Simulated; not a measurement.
# Er2P2O8, a composed functional: a self-consistent calculation at fixed positions

Program: an electronic-structure code (development build), plane waves with its own PAW datasets. The cell is a known structure type with other elements put in, at an estimated volume. It was generated, and needn't be a real material.

## Input

Lengths are in Å, energies in eV and positions fractional. Keys for the starting density, mixing and convergence are left out.

```yaml
crystal:
  lattice:
    - [-3.39332916, 3.39332916, 2.97118774]
    - [3.39332916, -3.39332916, 2.97118774]
    - [3.39332916, 3.39332916, -2.97118774]
  atoms:
    - { symbol: Er, position: [0.875, 0.125, 0.75] }
    - { symbol: Er, position: [0.125, 0.875, 0.25] }
    - { symbol: P, position: [0.625, 0.375, 0.25] }
    - { symbol: P, position: [0.375, 0.625, 0.75] }
    - { symbol: O, position: [0.285, 0.213, 0.072] }
    - { symbol: O, position: [0.213, 0.641, 0.928] }
    - { symbol: O, position: [0.641, 0.213, 0.428] }
    - { symbol: O, position: [0.213, 0.285, 0.572] }
    - { symbol: O, position: [0.715, 0.787, 0.928] }
    - { symbol: O, position: [0.787, 0.715, 0.428] }
    - { symbol: O, position: [0.359, 0.787, 0.572] }
    - { symbol: O, position: [0.787, 0.359, 0.072] }
kpoints:
  mp_grid: { grid: [4, 4, 4], shift: [0.0, 0.0, 0.0] }
magnetization:
  spin_polarized: false
scf:
  occupations: { method: fermi_dirac }
  lower_state_search: "off"
hamiltonian:
  pseudopotentials: { kind: paw }
  xc: { exchange: { b88: 0.57, rpbe: 0.43 }, correlation: pbe }
basis:
  ecutwfc: 420
```

## Result

- Free energy: -30300.1933 eV per cell, -2525.0161 eV per atom (its zero depends on the PAW datasets)
- Energy extrapolated to zero smearing: -30299.5493 eV per cell
- Valence electrons: 102
- k-points at the start of the run: 13
- Spin: not polarised

Electrons near each atom are the smooth valence density's integral over a sphere (radii in Å: Er 1.40, P 1.39, O 0.95). The spheres may overlap, only waves up to 11 Å⁻¹ are summed, and the values aren't ionic charges.

| Atom | Electrons |
|---|---|
| Er 1 | 20.11 |
| Er 2 | 20.11 |
| P 3 | 9.71 |
| P 4 | 9.71 |
| O 5 | 5.94 |
| O 6 | 5.94 |
| O 7 | 5.94 |
| O 8 | 5.94 |
| O 9 | 5.94 |
| O 10 | 5.94 |
| O 11 | 5.94 |
| O 12 | 5.94 |

Long-wave Fourier components of the smooth valence density, as its integral over the cell times exp(-iG·r), in electrons:

| h k l | d, Å | Re | Im |
|---|---|---|---|
| 0 1 0 | 4.471 | 16.7 | 0.00 |
| 0 1 -1 | 4.471 | -16.7 | 0.00 |
| 1 0 0 | 4.471 | 16.7 | 0.00 |
| 1 0 -1 | 4.471 | 16.7 | 0.00 |
| 1 -1 1 | 3.393 | -42.3 | 0.00 |
| 1 -1 -1 | 3.393 | 42.3 | 0.00 |
| 0 1 -2 | 2.703 | -7.86 | 0.00 |
| 1 0 1 | 2.703 | -7.86 | 0.00 |
| 1 0 -2 | 2.703 | -7.86 | 0.00 |
| 0 1 1 | 2.703 | 7.86 | 0.00 |
| 1 -2 0 | 2.703 | -7.86 | 0.00 |
| 1 -2 1 | 2.703 | -7.86 | 0.00 |
| 2 -1 0 | 2.703 | -7.86 | 0.00 |
| 2 -1 -1 | 2.703 | 7.86 | 0.00 |

This state isn't known to be the ground state.
